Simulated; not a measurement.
# Pt4Tl2Bi2, r2SCAN: a self-consistent calculation at fixed positions

Program: an electronic-structure code (development build), plane waves with its own PAW datasets. The cell is a known structure type with other elements put in, at an estimated volume. It was generated, and needn't be a real material.

## Input

Lengths are in Å, energies in eV and positions fractional. Keys for the starting density, mixing and convergence are left out.

```yaml
crystal:
  lattice:
    - [3.618974, 4.379004, 0.0]
    - [3.618974, -4.379004, 0.0]
    - [-1.763118, 0.0, -5.343697]
  atoms:
    - { symbol: Pt, position: [0.961, 0.961, 0.462] }
    - { symbol: Pt, position: [0.551, 0.551, 0.472] }
    - { symbol: Pt, position: [0.173, 0.661, 0.124] }
    - { symbol: Pt, position: [0.661, 0.173, 0.124] }
    - { symbol: Tl, position: [0.12, 0.12, 0.0] }
    - { symbol: Tl, position: [0.641, 0.641, 0.022] }
    - { symbol: Bi, position: [0.505, 0.057, 0.58] }
    - { symbol: Bi, position: [0.057, 0.505, 0.58] }
kpoints:
  mp_grid: { grid: [4, 4, 4], shift: [0.0, 0.0, 0.0] }
magnetization:
  spin_polarized: false
scf:
  occupations: { method: tetrahedron }
  lower_state_search: "off"
hamiltonian:
  pseudopotentials: { kind: paw }
  xc: r2scan
basis:
  ecutwfc: 500
```

## Result

- Free energy: -97887.2798 eV per cell, -12235.9100 eV per atom (its zero depends on the PAW datasets)
- Valence electrons: 128
- k-points at the start of the run: 24
- Spin: not polarised

Electrons near each atom are the smooth valence density's integral over a sphere (radii in Å: Pt 1.40, Tl 1.40, Bi 1.40). The spheres may overlap, only waves up to 11 Å⁻¹ are summed, and the values aren't ionic charges.

| Atom | Electrons |
|---|---|
| Pt 1 | 17.01 |
| Pt 2 | 17.00 |
| Pt 3 | 16.97 |
| Pt 4 | 16.97 |
| Tl 5 | 11.31 |
| Tl 6 | 11.38 |
| Bi 7 | 12.80 |
| Bi 8 | 12.80 |

Long-wave Fourier components of the smooth valence density, as its integral over the cell times exp(-iG·r), in electrons:

| h k l | d, Å | Re | Im |
|---|---|---|---|
| 0 1 0 | 5.407 | -0.42 | 5.09 |
| 1 0 0 | 5.407 | -0.42 | 5.09 |
| 0 0 1 | 5.344 | -8.20 | -17.7 |
| 1 -1 0 | 4.379 | -1.40 | 0.00 |
| 0 1 -1 | 4.378 | -3.05 | -4.54 |
| 1 0 -1 | 4.378 | -3.05 | -4.54 |
| 1 1 0 | 3.437 | 15.2 | 10.7 |
| 1 1 -1 | 3.419 | -8.38 | 15.7 |
| 0 1 1 | 3.404 | 3.82 | -3.59 |
| 1 0 1 | 3.404 | 3.82 | -3.59 |
| 1 -1 1 | 3.387 | -10.7 | 2.85 |
| 1 -1 -1 | 3.387 | -10.7 | -2.85 |
| 0 2 0 | 2.704 | 18.1 | -35.3 |
| 2 0 0 | 2.704 | 18.1 | -35.3 |

This state isn't known to be the ground state.
